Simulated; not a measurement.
# Pb2Ti2O6, PBE +U: a self-consistent calculation at fixed positions

Program: an electronic-structure code (development build), plane waves with its own PAW datasets. The cell matches entry 9011193 of the Crystallography Open Database, at 0.995 times its volume per atom.

## Input

Lengths are in Å, energies in eV and positions fractional. Keys for the starting density, mixing and convergence are left out.

```yaml
crystal:
  lattice:
    - [3.96377803, 0.0, 0.0]
    - [0.0, 3.96377803, 0.0]
    - [0.0, 0.0, 7.92755606]
  atoms:
    - { symbol: Pb, position: [0.0, 0.0, 0.0] }
    - { symbol: Pb, position: [0.0, 0.0, 0.5] }
    - { symbol: Ti, position: [0.5, 0.5, 0.25] }
    - { symbol: Ti, position: [0.5, 0.5, 0.75] }
    - { symbol: O, position: [0.5, 0.5, 0.0] }
    - { symbol: O, position: [0.5, 0.5, 0.5] }
    - { symbol: O, position: [0.5, 0.0, 0.25] }
    - { symbol: O, position: [0.5, 0.0, 0.75] }
    - { symbol: O, position: [0.0, 0.5, 0.25] }
    - { symbol: O, position: [0.0, 0.5, 0.75] }
kpoints:
  mp_grid: { grid: [5, 5, 3], shift: [0.0, 0.0, 0.5] }
magnetization:
  spin_polarized: false
scf:
  occupations: { method: fermi_dirac, width: 0.0726 }
hamiltonian:
  pseudopotentials: { kind: paw }
  xc: pbe
  hubbard:
    projectors: all-electron-ortho-atomic
    sites: [{ species: Ti, l: d, u_eff: 1.01 }]
basis:
  ecutwfc: 420
```

## Result

- Free energy: -32222.9232 eV per cell, -3222.2923 eV per atom (its zero depends on the PAW datasets)
- Energy extrapolated to zero smearing: -32222.9232 eV per cell
- Valence electrons: 88
- k-points at the start of the run: 12
- Spin: not polarised

Electrons near each atom are the smooth valence density's integral over a sphere (radii in Å: Pb 1.40, Ti 1.40, O 0.95). The spheres may overlap, only waves up to 11 Å⁻¹ are summed, and the values aren't ionic charges.

| Atom | Electrons |
|---|---|
| Pb 1 | 11.77 |
| Pb 2 | 11.77 |
| Ti 3 | 11.77 |
| Ti 4 | 11.77 |
| O 5 | 5.69 |
| O 6 | 5.69 |
| O 7 | 5.69 |
| O 8 | 5.69 |
| O 9 | 5.69 |
| O 10 | 5.69 |

Eigenvalues of the Hubbard occupation matrices (for one spin):

- Ti 3 3d: 0.18 0.18 0.18 0.29 0.29
- Ti 4 3d: 0.18 0.18 0.18 0.29 0.29

Long-wave Fourier components of the smooth valence density, as its integral over the cell times exp(-iG·r), in electrons:

| h k l | d, Å | Re | Im |
|---|---|---|---|
| 0 0 2 | 3.964 | -8.69 | 0.00 |
| 0 1 0 | 3.964 | -8.68 | 0.00 |
| 1 0 0 | 3.964 | -8.68 | 0.00 |
| 0 1 2 | 2.803 | 18.7 | 0.00 |
| 0 1 -2 | 2.803 | 18.7 | 0.00 |
| 1 0 2 | 2.803 | 18.7 | 0.00 |
| 1 0 -2 | 2.803 | 18.7 | 0.00 |
| 1 1 0 | 2.803 | 18.7 | 0.00 |
| 1 -1 0 | 2.803 | 18.7 | 0.00 |
| 1 1 2 | 2.288 | 21.1 | 0.00 |
| 1 1 -2 | 2.288 | 21.1 | 0.00 |
| 1 -1 2 | 2.288 | 21.1 | 0.00 |
| 1 -1 -2 | 2.288 | 21.1 | 0.00 |
| 0 0 4 | 1.982 | 35.8 | 0.00 |

This state isn't known to be the ground state.
